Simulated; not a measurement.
# Sb4Yb2Mg4, PBE: a self-consistent calculation at fixed positions

Program: an electronic-structure code (development build), plane waves with its own PAW datasets. The cell is strained, with displaced atoms. It was generated, and needn't be a real material.

## Input

Lengths are in Å, energies in eV and positions fractional. Keys for the starting density, mixing and convergence are left out.

```yaml
crystal:
  lattice:
    - [6.845147, 3.967835, -0.037896]
    - [-2.281347, 3.967196, 0.011207]
    - [4.523436, -0.001682, 7.326462]
  atoms:
    - { symbol: Sb, position: [0.203186, 0.132969, 0.248656] }
    - { symbol: Sb, position: [0.710106, 0.608686, 0.240771] }
    - { symbol: Sb, position: [0.301285, 0.387425, 0.740648] }
    - { symbol: Sb, position: [0.811138, 0.863885, 0.739608] }
    - { symbol: Yb, position: [0.989097, 0.984865, 0.010997] }
    - { symbol: Yb, position: [0.499543, 0.497986, 0.001568] }
    - { symbol: Mg, position: [0.007001, 0.325117, 0.645252] }
    - { symbol: Mg, position: [0.498284, 0.802532, 0.628815] }
    - { symbol: Mg, position: [0.499782, 0.197718, 0.350612] }
    - { symbol: Mg, position: [0.986624, 0.679277, 0.380961] }
kpoints:
  mp_grid: { grid: [3, 4, 3], shift: [0.0, 0.0, 0.5] }
magnetization:
  spin_polarized: false
scf:
  occupations: { method: fermi_dirac }
  lower_state_search: "off"
hamiltonian:
  pseudopotentials: { kind: paw }
  xc: pbe
basis:
  ecutwfc: 420
```

## Result

- Free energy: -61229.1865 eV per cell, -6122.9187 eV per atom (its zero depends on the PAW datasets)
- Energy extrapolated to zero smearing: -61229.1104 eV per cell
- Valence electrons: 148
- k-points at the start of the run: 19
- Spin: not polarised

Electrons near each atom are the smooth valence density's integral over a sphere (radii in Å: Sb 1.40, Yb 1.40, Mg 1.40). The spheres may overlap, only waves up to 11 Å⁻¹ are summed, and the values aren't ionic charges.

| Atom | Electrons |
|---|---|
| Sb 1 | 13.33 |
| Sb 2 | 13.37 |
| Sb 3 | 13.35 |
| Sb 4 | 13.38 |
| Yb 5 | 22.02 |
| Yb 6 | 22.00 |
| Mg 7 | 9.05 |
| Mg 8 | 9.01 |
| Mg 9 | 9.02 |
| Mg 10 | 9.04 |

Long-wave Fourier components of the smooth valence density, as its integral over the cell times exp(-iG·r), in electrons:

| h k l | d, Å | Re | Im |
|---|---|---|---|
| 0 0 1 | 7.351 | 19.3 | -1.51 |
| 1 0 0 | 6.995 | 1.27 | 1.55 |
| 1 0 1 | 6.939 | 0.53 | 2.48 |
| 0 1 0 | 4.376 | -4.46 | 1.64 |
| 0 1 -1 | 4.363 | 4.35 | 2.04 |
| 1 0 -1 | 4.184 | -2.02 | 0.92 |
| 1 0 2 | 4.148 | 0.32 | 0.04 |
| 1 1 0 | 3.967 | 5.27 | 3.90 |
| 2 0 1 | 3.956 | -6.73 | 1.66 |
| 1 -1 1 | 3.955 | 1.89 | -2.39 |
| 0 0 2 | 3.675 | -9.14 | -7.00 |
| 2 0 0 | 3.498 | 33.0 | 5.97 |
| 1 -1 0 | 3.496 | 60.3 | -2.71 |
| 1 1 -1 | 3.492 | 59.0 | 1.83 |

This state isn't known to be the ground state.
